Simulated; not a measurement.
# Co2O4Ba2, r2SCAN: a self-consistent calculation at fixed positions

Program: an electronic-structure code (development build), plane waves with its own PAW datasets. The cell is a known structure type with other elements put in, at an estimated volume. It was generated, and needn't be a real material.

## Input

Lengths are in Å, energies in eV and positions fractional. Keys for the starting density, mixing and convergence are left out.

```yaml
crystal:
  lattice:
    - [2.86257774, 4.59611186, 0.0]
    - [2.86257774, -4.59611186, 0.0]
    - [0.0, 0.0, -4.72600168]
  atoms:
    - { symbol: Co, position: [0.0, 0.0, 0.0] }
    - { symbol: Co, position: [0.0, 0.0, 0.5] }
    - { symbol: O, position: [0.333, 0.167, 0.75] }
    - { symbol: O, position: [0.667, 0.833, 0.25] }
    - { symbol: O, position: [0.167, 0.333, 0.25] }
    - { symbol: O, position: [0.833, 0.667, 0.75] }
    - { symbol: Ba, position: [0.344, 0.656, 0.75] }
    - { symbol: Ba, position: [0.656, 0.344, 0.25] }
kpoints:
  mp_grid: { grid: [4, 4, 4], shift: [0.0, 0.0, 0.5] }
magnetization:
  spin_polarized: false
scf:
  occupations: { method: fermi_dirac }
  lower_state_search: "off"
hamiltonian:
  pseudopotentials: { kind: paw }
  xc: r2scan
basis:
  ecutwfc: 500
```

## Result

- Free energy: -24470.7875 eV per cell, -3058.8484 eV per atom (its zero depends on the PAW datasets)
- Energy extrapolated to zero smearing: -24470.6709 eV per cell
- Valence electrons: 78
- k-points at the start of the run: 14
- Spin: not polarised

Electrons near each atom are the smooth valence density's integral over a sphere (radii in Å: Co 1.39, O 0.95, Ba 1.40). The spheres may overlap, only waves up to 11 Å⁻¹ are summed, and the values aren't ionic charges.

| Atom | Electrons |
|---|---|
| Co 1 | 17.03 |
| Co 2 | 17.03 |
| O 3 | 5.65 |
| O 4 | 5.65 |
| O 5 | 5.65 |
| O 6 | 5.65 |
| Ba 7 | 7.39 |
| Ba 8 | 7.39 |

Long-wave Fourier components of the smooth valence density, as the integral over the cell of the density times exp(-iG·r), in electrons:

| h k l | d, Å | Re | Im |
|---|---|---|---|
| 0 1 0 | 4.860 | 22.7 | 0.00 |
| 1 0 0 | 4.860 | 22.7 | 0.00 |
| 1 -1 0 | 4.596 | 35.7 | 0.00 |
| 0 1 1 | 3.388 | -7.00 | 0.00 |
| 0 1 -1 | 3.388 | 7.00 | 0.00 |
| 1 0 1 | 3.388 | 7.00 | 0.00 |
| 1 0 -1 | 3.388 | -7.00 | 0.00 |
| 1 -1 1 | 3.295 | 8.98 | 0.00 |
| 1 -1 -1 | 3.295 | -8.98 | 0.00 |
| 1 1 0 | 2.863 | 13.3 | 0.00 |
| 1 -2 0 | 2.701 | 29.0 | 0.00 |
| 2 -1 0 | 2.701 | 29.0 | 0.00 |
| 0 2 0 | 2.430 | 13.0 | 0.00 |
| 2 0 0 | 2.430 | 13.0 | 0.00 |

This state isn't known to be the ground state. Spin polarisation was switched off, and a magnetic state may lie much lower.
